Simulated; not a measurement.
# Ni2Eu, PBE: a self-consistent calculation at fixed positions

Program: an electronic-structure code (development build), plane waves with its own PAW datasets. The cell is a known structure type with other elements put in, at an estimated volume. It was generated, and needn't be a real material.

## Input

Lengths are in Å, energies in eV and positions fractional. Keys for the starting density, mixing and convergence are left out.

```yaml
crystal:
  lattice:
    - [4.088918, 0.0, 0.0]
    - [-2.044459, 3.541111, 0.0]
    - [0.0, 0.0, 3.928492]
  atoms:
    - { symbol: Ni, position: [0.3333, 0.6667, 0.5], spin: 2, spin_axis: [0.44721, 0.0, 0.89443] }
    - { symbol: Ni, position: [0.6666, 0.3333, 0.5], spin: 2, spin_axis: [0.44721, 0.0, -0.89443] }
    - { symbol: Eu, position: [0.0, 0.0, 0.0], spin: 7, spin_axis: [0.44721, 0.0, 0.89443] }
kpoints:
  mp_grid: { grid: [5, 5, 5], shift: [0.0, 0.0, 0.5] }
magnetization:
  noncollinear: true
  spin_orbit: false
scf:
  occupations: { method: fermi_dirac }
hamiltonian:
  pseudopotentials: { kind: paw }
  xc: pbe
basis:
  ecutwfc: 420
```

## Result

- Free energy: -20446.4895 eV per cell, -6815.4965 eV per atom (its zero depends on the PAW datasets)
- Energy extrapolated to zero smearing: -20446.4010 eV per cell
- Valence electrons: 53
- k-points at the start of the run: 39
- Spin: spinor wavefunctions
- Total spin moment of the cell: about (2.9, 0.0, 5.8) μB

Electrons near each atom are the smooth valence density's integral over a sphere (radii in Å: Ni 1.38, Eu 1.40). The spheres may overlap, only waves up to 11 Å⁻¹ are summed, and the values aren't ionic charges. The spin moments are the program's own, under a smooth weight round each atom that overlaps its neighbours', so an atom can show some of a neighbour's spin and they needn't add up to the total.

| Atom | Electrons | Spin moment (x, y, z), μB |
|---|---|---|
| Ni 1 | 17.60 | -0.07, 0.00, -0.14 |
| Ni 2 | 17.60 | -0.07, 0.00, -0.14 |
| Eu 3 | 14.82 | 2.77, 0.00, 5.61 |

Long-wave Fourier components of the smooth valence density, as its integral over the cell times exp(-iG·r), in electrons:

| h k l | d, Å | Re | Im |
|---|---|---|---|
| 0 0 1 | 3.929 | -18.5 | 0.00 |
| 0 1 0 | 3.541 | -3.58 | 0.00 |
| 1 0 0 | 3.541 | -3.58 | 0.00 |
| 1 -1 0 | 3.541 | -3.58 | 0.00 |
| 0 1 1 | 2.630 | 21.2 | 0.00 |
| 0 1 -1 | 2.630 | 21.2 | 0.00 |
| 1 0 1 | 2.630 | 21.2 | 0.00 |
| 1 0 -1 | 2.630 | 21.2 | 0.00 |
| 1 -1 1 | 2.630 | 21.2 | 0.00 |
| 1 -1 -1 | 2.630 | 21.2 | 0.00 |
| 1 1 0 | 2.045 | 27.5 | 0.01 |
| 1 -2 0 | 2.045 | 27.5 | 0.01 |
| 2 -1 0 | 2.045 | 27.5 | 0.01 |
| 0 0 2 | 1.964 | 26.3 | 0.00 |

This state isn't known to be the ground state.
